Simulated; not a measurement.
# Sr2Ag2As2, PBE: a self-consistent calculation at fixed positions

Program: an electronic-structure code (development build), plane waves with its own PAW datasets. The cell is a slab in vacuum. It was generated, and needn't be a real material.

## Input

Lengths are in Å, energies in eV and positions fractional. Keys for the starting density, mixing and convergence are left out.

```yaml
crystal:
  lattice:
    - [4.334538, 0.0, 0.0]
    - [-0.534409, 8.049463, 0.0]
    - [0.0, 0.0, 21.05575675]
  atoms:
    - { symbol: Sr, position: [0.950711, 0.991187, 0.43789757] }
    - { symbol: Sr, position: [0.963716, 0.486422, 0.43785439] }
    - { symbol: Ag, position: [0.427031, 0.778155, 0.4988518] }
    - { symbol: Ag, position: [0.927453, 0.258742, 0.56214561] }
    - { symbol: As, position: [0.438676, 0.264341, 0.50433576] }
    - { symbol: As, position: [0.977088, 0.750372, 0.56043951] }
kpoints:
  mp_grid: { grid: [4, 3, 1], shift: [0.0, 0.0, 0.0] }
magnetization:
  spin_polarized: false
scf:
  occupations: { method: fermi_dirac }
hamiltonian:
  pseudopotentials: { kind: paw }
  xc: pbe
basis:
  ecutwfc: 420
efield:
  axis: 3
  dipole_correction: true
```

## Result

- Free energy: -31981.0111 eV per cell, -5330.1685 eV per atom (its zero depends on the PAW datasets)
- Energy extrapolated to zero smearing: -31980.9001 eV per cell
- Valence electrons: 88
- k-points at the start of the run: 7
- Spin: not polarised

Electrons near each atom are the smooth valence density's integral over a sphere (radii in Å: Sr 1.40, Ag 1.40, As 1.40). The spheres may overlap, only waves up to 11 Å⁻¹ are summed, and the values aren't ionic charges.

| Atom | Electrons |
|---|---|
| Sr 1 | 8.03 |
| Sr 2 | 8.02 |
| Ag 3 | 18.18 |
| Ag 4 | 18.05 |
| As 5 | 14.10 |
| As 6 | 13.92 |

Long-wave Fourier components of the smooth valence density, as its integral over the cell times exp(-iG·r), in electrons:

| h k l | d, Å | Re | Im |
|---|---|---|---|
| 0 0 1 | 21.056 | -83.0 | 5.61 |
| 0 0 2 | 10.528 | 69.4 | -10.6 |
| 0 1 0 | 8.050 | 0.94 | -0.38 |
| 0 1 1 | 7.519 | 0.93 | -0.34 |
| 0 1 -1 | 7.519 | -2.92 | 0.49 |
| 0 0 3 | 7.019 | -50.7 | 14.1 |
| 0 1 2 | 6.394 | -2.34 | 1.57 |
| 0 1 -2 | 6.394 | 4.66 | 0.06 |
| 0 1 3 | 5.290 | 3.12 | -3.08 |
| 0 1 -3 | 5.290 | -5.89 | -1.14 |
| 0 0 4 | 5.264 | 30.8 | -15.5 |
| 0 1 4 | 4.405 | -3.21 | 4.54 |
| 0 1 -4 | 4.405 | 6.45 | 2.48 |
| 1 0 0 | 4.325 | 12.8 | 0.40 |

This state isn't known to be the ground state.
